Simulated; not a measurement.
# Cs2I6Pt, r2SCAN: a self-consistent calculation at fixed positions

Program: an electronic-structure code (development build), plane waves with its own PAW datasets. The cell is a known structure type with other elements put in, then strained and with its atoms displaced. It was generated, and needn't be a real material.

## Input

Lengths are in Å, energies in eV and positions fractional. Keys for the starting density, mixing and convergence are left out.

```yaml
crystal:
  lattice:
    - [0.002407, 5.695184, 5.683084]
    - [5.71822, -0.008169, 5.69366]
    - [5.725185, 5.712724, -0.015133]
  atoms:
    - { symbol: Cs, position: [0.291667, 0.227597, 0.22845] }
    - { symbol: Cs, position: [0.739536, 0.776198, 0.739797] }
    - { symbol: I, position: [0.23515, 0.226681, 0.810243] }
    - { symbol: I, position: [0.786041, 0.746072, 0.224032] }
    - { symbol: I, position: [0.757663, 0.233132, 0.225937] }
    - { symbol: I, position: [0.239857, 0.783679, 0.74725] }
    - { symbol: I, position: [0.209823, 0.771376, 0.259239] }
    - { symbol: I, position: [0.809552, 0.212488, 0.741211] }
    - { symbol: Pt, position: [0.957862, 0.009817, 0.002318] }
kpoints:
  mp_grid: { grid: [3, 3, 3], shift: [0.5, 0.0, 0.5] }
magnetization:
  spin_polarized: false
scf:
  occupations: { method: fermi_dirac }
  lower_state_search: "off"
hamiltonian:
  pseudopotentials: { kind: paw }
  xc: r2scan
basis:
  ecutwfc: 500
```

## Result

- Free energy: -69084.1110 eV per cell, -7676.0123 eV per atom (its zero depends on the PAW datasets)
- Energy extrapolated to zero smearing: -69084.1053 eV per cell
- Valence electrons: 138
- k-points at the start of the run: 14
- Spin: not polarised

Electrons near each atom are the smooth valence density's integral over a sphere (radii in Å: Cs 1.40, I 1.40, Pt 1.40). The spheres may overlap, only waves up to 11 Å⁻¹ are summed, and the values aren't ionic charges.

| Atom | Electrons |
|---|---|
| Cs 1 | 6.68 |
| Cs 2 | 6.68 |
| I 3 | 15.08 |
| I 4 | 15.16 |
| I 5 | 15.14 |
| I 6 | 15.08 |
| I 7 | 15.08 |
| I 8 | 15.26 |
| Pt 9 | 17.18 |

Long-wave Fourier components of the smooth valence density, as the integral over the cell of the density times exp(-iG·r), in electrons:

| h k l | d, Å | Re | Im |
|---|---|---|---|
| 0 0 1 | 6.606 | 24.8 | -0.87 |
| 0 1 0 | 6.596 | 30.2 | -0.78 |
| 1 1 1 | 6.583 | 21.1 | 3.20 |
| 1 0 0 | 6.579 | 28.9 | 3.38 |
| 0 1 1 | 5.721 | 31.0 | -2.43 |
| 1 0 1 | 5.708 | 31.4 | 3.24 |
| 1 1 0 | 5.696 | 31.5 | 2.41 |
| 1 1 2 | 4.044 | -3.56 | -4.10 |
| 0 1 -1 | 4.041 | -0.91 | -10.9 |
| 1 0 -1 | 4.038 | -2.46 | 1.49 |
| 1 -1 0 | 4.037 | -0.24 | 0.75 |
| 1 2 1 | 4.035 | -1.54 | 2.85 |
| 2 1 1 | 4.023 | -1.84 | 11.5 |
| 0 1 2 | 3.451 | 7.63 | -3.80 |

This state isn't known to be the ground state.
